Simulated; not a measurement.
# Se4Cu4, PBE with spin-orbit coupling: a self-consistent calculation at fixed positions

Program: an electronic-structure code (development build), plane waves with its own PAW datasets. The cell is a known structure type with other elements put in, then strained and with its atoms displaced. It was generated, and needn't be a real material.

## Input

Lengths are in Å, energies in eV and positions fractional. Keys for the starting density, mixing and convergence are left out.

```yaml
crystal:
  lattice:
    - [1.793318, 3.053929, -0.010801]
    - [-1.844786, 3.083644, -0.110466]
    - [0.423877, -0.297768, 14.915822]
  atoms:
    - { symbol: Se, position: [0.655631, 0.696347, 0.15267] }
    - { symbol: Se, position: [0.61947, 0.70744, 0.853233] }
    - { symbol: Cu, position: [0.336296, 0.375234, 0.422262], spin: 1, spin_axis: [0.0284, -0.01995, 0.9994] }
    - { symbol: Cu, position: [0.363583, 0.365357, 0.589915], spin: 1, spin_axis: [0.0284, -0.01995, 0.9994] }
    - { symbol: Cu, position: [0.994142, 0.02884, 0.067565], spin: 1, spin_axis: [0.0284, -0.01995, 0.9994] }
    - { symbol: Cu, position: [0.002441, 0.07219, 0.921974], spin: 1, spin_axis: [0.0284, -0.01995, 0.9994] }
    - { symbol: Se, position: [0.986513, 0.984109, 0.355942] }
    - { symbol: Se, position: [0.014591, 0.972762, 0.64973] }
kpoints:
  mp_grid: { grid: [6, 6, 2], shift: [0.0, 0.5, 0.0] }
magnetization:
  noncollinear: true
  spin_orbit: true
scf:
  occupations: { method: gaussian, width: 0.0346 }
hamiltonian:
  pseudopotentials: { kind: paw_fr }
  xc: pbe
basis:
  ecutwfc: 420
```

## Result

- Free energy: -48376.6144 eV per cell, -6047.0768 eV per atom (its zero depends on the PAW datasets)
- Energy extrapolated to zero smearing: -48376.6124 eV per cell
- Valence electrons: 140
- k-points at the start of the run: 72
- Spin: spinor wavefunctions, with every site's spin moment under 0.01 μB

Electrons near each atom are the smooth valence density's integral over a sphere (radii in Å: Se 1.40, Cu 1.40). The spheres may overlap, only waves up to 11 Å⁻¹ are summed, and the values aren't ionic charges.

| Atom | Electrons |
|---|---|
| Se 1 | 14.88 |
| Se 2 | 15.11 |
| Cu 3 | 18.76 |
| Cu 4 | 18.94 |
| Cu 5 | 18.59 |
| Cu 6 | 18.91 |
| Se 7 | 15.11 |
| Se 8 | 15.29 |

Long-wave Fourier components of the smooth valence density, as the integral over the cell of the density times exp(-iG·r), in electrons:

| h k l | d, Å | Re | Im |
|---|---|---|---|
| 0 0 1 | 14.890 | 0.79 | 2.34 |
| 0 0 2 | 7.445 | 22.6 | 0.70 |
| 0 0 3 | 4.963 | 6.51 | 0.71 |
| 0 0 4 | 3.723 | -64.6 | 4.36 |
| 0 1 0 | 3.147 | 23.1 | -6.31 |
| 0 1 -1 | 3.122 | 22.9 | 20.3 |
| 1 0 0 | 3.106 | 20.0 | -6.75 |
| 1 1 0 | 3.067 | 32.3 | 4.31 |
| 1 0 1 | 3.057 | 22.8 | 28.6 |
| 0 1 1 | 3.037 | 27.3 | 21.5 |
| 1 1 -1 | 3.027 | 6.80 | -47.5 |
| 1 0 -1 | 3.024 | 15.9 | 32.1 |
| 1 1 1 | 2.981 | 11.9 | -42.3 |
| 0 0 5 | 2.978 | 7.97 | -8.11 |

This state isn't known to be the ground state.
